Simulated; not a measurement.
# H12B3Sb, a composed functional: a self-consistent calculation at fixed positions

Program: an electronic-structure code (development build), plane waves with its own PAW datasets. The cell is a crystal's, with a point defect. It was generated, and needn't be a real material.

## Input

Lengths are in Å, energies in eV and positions fractional. Keys for the starting density, mixing and convergence are left out.

```yaml
crystal:
  lattice:
    - [4.51365, -0.002174, -0.012011]
    - [-0.003209, 6.677278, 0.009436]
    - [-1.584213, 0.008803, 5.710687]
  atoms:
    - { symbol: H, position: [0.214688, 0.512869, 0.806658] }
    - { symbol: H, position: [0.291871, 0.99786, 0.694561] }
    - { symbol: H, position: [0.776818, 0.487769, 0.194146] }
    - { symbol: H, position: [0.707992, 0.987306, 0.304124] }
    - { symbol: H, position: [0.112097, 0.364974, 0.472689] }
    - { symbol: H, position: [0.383088, 0.877698, 0.016749] }
    - { symbol: H, position: [0.900227, 0.629968, 0.516364] }
    - { symbol: H, position: [0.619713, 0.120691, 0.979457] }
    - { symbol: H, position: [0.809287, 0.354235, 0.667595] }
    - { symbol: H, position: [0.713756, 0.845498, 0.840276] }
    - { symbol: H, position: [0.195005, 0.64784, 0.331374] }
    - { symbol: H, position: [0.301501, 0.154428, 0.17422] }
    - { symbol: B, position: [0.006127, 0.465651, 0.661089] }
    - { symbol: B, position: [0.498048, 0.955231, 0.849809] }
    - { symbol: B, position: [0.987863, 0.543125, 0.356283] }
    - { symbol: Sb, position: [0.489475, 0.040686, 0.144055] }
kpoints:
  mp_grid: { grid: [4, 3, 3], shift: [0.5, 0.5, 0.5] }
magnetization:
  spin_polarized: false
scf:
  occupations: { method: gaussian, width: 0.0446 }
  lower_state_search: "off"
hamiltonian:
  pseudopotentials: { kind: paw }
  xc: { exchange: r2scan, correlation: pbe }
basis:
  ecutwfc: 500
```

## Result

- Free energy: -7141.6642 eV per cell, -446.3540 eV per atom (its zero depends on the PAW datasets)
- Energy extrapolated to zero smearing: -7141.6642 eV per cell
- Valence electrons: 36
- k-points at the start of the run: 18
- Spin: not polarised

Electrons near each atom are the smooth valence density's integral over a sphere (radii in Å: H 0.66, B 1.15, Sb 1.40). The spheres may overlap, only waves up to 11 Å⁻¹ are summed, and the values aren't ionic charges.

| Atom | Electrons |
|---|---|
| H 1 | 0.84 |
| H 2 | 0.81 |
| H 3 | 0.78 |
| H 4 | 1.09 |
| H 5 | 0.70 |
| H 6 | 1.00 |
| H 7 | 0.80 |
| H 8 | 0.95 |
| H 9 | 0.82 |
| H 10 | 0.75 |
| H 11 | 0.78 |
| H 12 | 1.15 |
| B 13 | 3.36 |
| B 14 | 3.92 |
| B 15 | 3.43 |
| Sb 16 | 15.32 |

Long-wave Fourier components of the smooth valence density, as its integral over the cell times exp(-iG·r), in electrons:

| h k l | d, Å | Re | Im |
|---|---|---|---|
| 0 1 0 | 6.677 | 10.2 | -2.29 |
| 0 0 1 | 5.706 | 6.41 | -7.79 |
| 1 0 0 | 4.346 | -9.29 | -0.74 |
| 0 1 1 | 4.344 | 10.1 | -8.35 |
| 0 1 -1 | 4.332 | 14.2 | 5.45 |
| 1 0 -1 | 4.020 | -12.2 | -7.28 |
| 1 -1 0 | 3.643 | -18.0 | -2.87 |
| 1 1 0 | 3.642 | -17.8 | 1.42 |
| 1 -1 -1 | 3.447 | -0.82 | -7.26 |
| 1 1 -1 | 3.441 | -7.70 | -5.30 |
| 0 2 0 | 3.339 | 14.7 | -3.72 |
| 1 0 1 | 3.080 | -10.6 | 5.69 |
| 0 2 1 | 2.885 | -2.47 | -6.82 |
| 0 2 -1 | 2.878 | 10.7 | 2.73 |

This state isn't known to be the ground state.
